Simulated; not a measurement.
# Li2Mn4O8, PBE +U: a self-consistent calculation at fixed positions

Program: an electronic-structure code (development build), plane waves with its own PAW datasets. The cell is a known structure type with other elements put in, at an estimated volume. It was generated, and needn't be a real material.

## Input

Lengths are in Å, energies in eV and positions fractional. Keys for the starting density, mixing and convergence are left out.

```yaml
crystal:
  lattice:
    - [0.0, 4.10505416, 4.10505416]
    - [4.10505416, 0.0, 4.10505416]
    - [4.10505416, 4.10505416, 0.0]
  atoms:
    - { symbol: Li, position: [0.125, 0.125, 0.125] }
    - { symbol: Li, position: [0.875, 0.875, 0.875] }
    - { symbol: Mn, position: [0.5, 0.5, 0.5], spin: 4.5 }
    - { symbol: Mn, position: [0.0, 0.5, 0.5], spin: 4.5 }
    - { symbol: Mn, position: [0.5, 0.5, 0.0], spin: 4.5 }
    - { symbol: Mn, position: [0.5, 0.0, 0.5], spin: -4.5 }
    - { symbol: O, position: [0.263, 0.263, 0.263] }
    - { symbol: O, position: [0.289, 0.737, 0.737] }
    - { symbol: O, position: [0.263, 0.263, 0.711] }
    - { symbol: O, position: [0.737, 0.289, 0.737] }
    - { symbol: O, position: [0.711, 0.263, 0.263] }
    - { symbol: O, position: [0.737, 0.737, 0.737] }
    - { symbol: O, position: [0.263, 0.711, 0.263] }
    - { symbol: O, position: [0.737, 0.737, 0.289] }
kpoints:
  mp_grid: { grid: [4, 4, 4], shift: [0.0, 0.0, 0.0] }
magnetization:
  spin_polarized: true
scf:
  occupations: { method: fermi_dirac, width: 0.0182 }
hamiltonian:
  pseudopotentials: { kind: paw }
  xc: pbe
  hubbard:
    projectors: all-electron-ortho-atomic
    sites: [{ species: Mn, l: d, u_eff: 1.26 }]
basis:
  ecutwfc: 420
```

## Result

- Free energy: -20546.8363 eV per cell, -1467.6312 eV per atom (its zero depends on the PAW datasets)
- Energy extrapolated to zero smearing: -20546.8356 eV per cell
- Valence electrons: 114
- k-points at the start of the run: 13
- Spin: collinear
- Total spin moment of the cell: about 4.1 μB

Electrons near each atom are the smooth valence density's integral over a sphere (radii in Å: Li 1.40, Mn 1.40, O 0.95). The spheres may overlap, only waves up to 11 Å⁻¹ are summed, and the values aren't ionic charges. The spin moments are the program's own, from other spheres that don't overlap.

| Atom | Electrons | Spin moment, μB |
|---|---|---|
| Li 1 | 3.57 | 0.00 |
| Li 2 | 3.57 | 0.00 |
| Mn 3 | 15.49 | 2.16 |
| Mn 4 | 15.49 | 2.16 |
| Mn 5 | 15.49 | 2.16 |
| Mn 6 | 15.45 | -2.99 |
| O 7 | 5.72 | 0.01 |
| O 8 | 5.72 | 0.01 |
| O 9 | 5.72 | 0.01 |
| O 10 | 5.72 | 0.01 |
| O 11 | 5.72 | 0.01 |
| O 12 | 5.72 | 0.01 |
| O 13 | 5.72 | 0.01 |
| O 14 | 5.72 | 0.01 |

Long-wave Fourier components of the smooth valence density, as its integral over the cell times exp(-iG·r), in electrons:

| h k l | d, Å | Re | Im |
|---|---|---|---|
| 0 0 1 | 4.740 | -26.9 | 0.00 |
| 0 1 0 | 4.740 | -27.0 | 0.00 |
| 1 0 0 | 4.740 | -26.9 | 0.00 |
| 1 1 1 | 4.740 | 26.9 | 0.00 |
| 0 1 1 | 4.105 | -0.05 | 0.00 |
| 1 0 1 | 4.105 | 0.05 | 0.00 |
| 1 1 0 | 4.105 | -0.05 | 0.00 |
| 0 1 -1 | 2.903 | 4.67 | 0.00 |
| 1 0 -1 | 2.903 | 4.59 | 0.00 |
| 1 1 2 | 2.903 | -4.59 | 0.00 |
| 1 2 1 | 2.903 | -4.67 | 0.00 |
| 1 -1 0 | 2.903 | 4.67 | 0.00 |
| 2 1 1 | 2.903 | -4.59 | 0.00 |
| 0 1 2 | 2.475 | -19.1 | 0.00 |

This state isn't known to be the ground state.
